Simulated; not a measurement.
# Hg2CuHf, PBE: a self-consistent calculation at fixed positions

Program: an electronic-structure code (development build), plane waves with its own PAW datasets. The cell is strained, with displaced atoms. It was generated, and needn't be a real material.

## Input

Lengths are in Å, energies in eV and positions fractional. Keys for the starting density, mixing and convergence are left out.

```yaml
crystal:
  lattice:
    - [-0.035924, 3.345637, 3.29118]
    - [3.436822, -0.085636, 3.340891]
    - [3.482374, 3.4409, -0.131187]
  atoms:
    - { symbol: Hg, position: [0.070994, 0.962333, 0.046877] }
    - { symbol: Hg, position: [0.732635, 0.844823, 0.730226] }
    - { symbol: Cu, position: [0.472183, 0.480927, 0.525279] }
    - { symbol: Hf, position: [0.218008, 0.275685, 0.26629] }
kpoints:
  mp_grid: { grid: [5, 5, 5], shift: [0.5, 0.5, 0.0] }
magnetization:
  spin_polarized: false
scf:
  occupations: { method: gaussian, width: 0.2344 }
  lower_state_search: "off"
hamiltonian:
  pseudopotentials: { kind: paw }
  xc: pbe
basis:
  ecutwfc: 420
```

## Result

- Free energy: -49972.0087 eV per cell, -12493.0022 eV per atom (its zero depends on the PAW datasets)
- Energy extrapolated to zero smearing: -49971.9823 eV per cell
- Valence electrons: 85
- k-points at the start of the run: 63
- Spin: not polarised

Electrons near each atom are the smooth valence density's integral over a sphere (radii in Å: Hg 1.40, Cu 1.40, Hf 1.40). The spheres may overlap, only waves up to 11 Å⁻¹ are summed, and the values aren't ionic charges.

| Atom | Electrons |
|---|---|
| Hg 1 | 18.84 |
| Hg 2 | 18.71 |
| Cu 3 | 18.44 |
| Hf 4 | 23.80 |

Long-wave Fourier components of the smooth valence density, as its integral over the cell times exp(-iG·r), in electrons:

| h k l | d, Å | Re | Im |
|---|---|---|---|
| 0 0 1 | 4.067 | -5.44 | -6.96 |
| 0 1 0 | 3.996 | 3.81 | -5.83 |
| 1 0 0 | 3.917 | 0.04 | -14.0 |
| 1 1 1 | 3.862 | -6.93 | -3.39 |
| 0 1 1 | 3.477 | -1.27 | 9.86 |
| 1 0 1 | 3.432 | -6.49 | -14.2 |
| 1 1 0 | 3.377 | -2.61 | 7.24 |
| 0 1 -1 | 2.474 | 44.2 | 1.17 |
| 1 0 -1 | 2.452 | 46.9 | 7.03 |
| 1 1 2 | 2.445 | 44.6 | -12.4 |
| 1 -1 0 | 2.440 | 42.4 | 6.14 |
| 1 2 1 | 2.394 | 41.8 | -10.7 |
| 2 1 1 | 2.346 | 41.2 | -4.42 |
| 0 1 2 | 2.114 | -1.94 | 3.58 |

This state isn't known to be the ground state.
